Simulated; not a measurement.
# Au2Rh2Rb2, a composed functional: a self-consistent calculation at fixed positions

Program: an electronic-structure code (development build), plane waves with its own PAW datasets. The cell is a known structure type with other elements put in, at an estimated volume. It was generated, and needn't be a real material.

## Input

Lengths are in Å, energies in eV and positions fractional. Keys for the starting density, mixing and convergence are left out.

```yaml
crystal:
  lattice:
    - [5.57058434, 0.0, 0.0]
    - [0.0, 4.76540229, 0.0]
    - [0.0, 0.0, 6.76146619]
  atoms:
    - { symbol: Au, position: [0.25, 0.0, 0.2965] }
    - { symbol: Au, position: [0.75, 0.0, 0.7035] }
    - { symbol: Rh, position: [0.0, 0.0, 0.0] }
    - { symbol: Rh, position: [0.5, 0.0, 0.0] }
    - { symbol: Rb, position: [0.25, 0.5, 0.7073] }
    - { symbol: Rb, position: [0.75, 0.5, 0.2927] }
kpoints:
  mp_grid: { grid: [3, 4, 3], shift: [0.0, 0.0, 0.5] }
magnetization:
  spin_polarized: false
scf:
  occupations: { method: fermi_dirac }
  lower_state_search: "off"
hamiltonian:
  pseudopotentials: { kind: paw }
  xc: { exchange: { rpbe: 0.68, b88: 0.32 }, correlation: pbe }
basis:
  ecutwfc: 420
```

## Result

- Free energy: -45719.8702 eV per cell, -7619.9784 eV per atom (its zero depends on the PAW datasets)
- Energy extrapolated to zero smearing: -45719.7594 eV per cell
- Valence electrons: 90
- k-points at the start of the run: 12
- Spin: not polarised

Electrons near each atom are the smooth valence density's integral over a sphere (radii in Å: Au 1.40, Rh 1.40, Rb 1.40). The spheres may overlap, only waves up to 11 Å⁻¹ are summed, and the values aren't ionic charges.

| Atom | Electrons |
|---|---|
| Au 1 | 17.94 |
| Au 2 | 17.94 |
| Rh 3 | 16.23 |
| Rh 4 | 16.23 |
| Rb 5 | 7.49 |
| Rb 6 | 7.49 |

Long-wave Fourier components of the smooth valence density, as its integral over the cell times exp(-iG·r), in electrons:

| h k l | d, Å | Re | Im |
|---|---|---|---|
| 0 0 1 | 6.761 | 17.2 | 0.00 |
| 0 1 0 | 4.765 | 46.5 | 0.00 |
| 1 0 1 | 4.299 | -17.1 | 0.00 |
| 1 0 -1 | 4.299 | 17.1 | 0.00 |
| 0 1 1 | 3.895 | 20.3 | 0.00 |
| 0 1 -1 | 3.895 | 20.3 | 0.00 |
| 0 0 2 | 3.381 | -6.49 | 0.00 |
| 1 1 1 | 3.192 | -32.2 | 0.00 |
| 1 1 -1 | 3.192 | 32.2 | 0.00 |
| 1 -1 1 | 3.192 | -32.2 | 0.00 |
| 1 -1 -1 | 3.192 | 32.2 | 0.00 |
| 1 0 2 | 2.890 | 8.46 | 0.00 |
| 1 0 -2 | 2.890 | -8.46 | 0.00 |
| 2 0 0 | 2.785 | -9.27 | 0.00 |

This state isn't known to be the ground state.
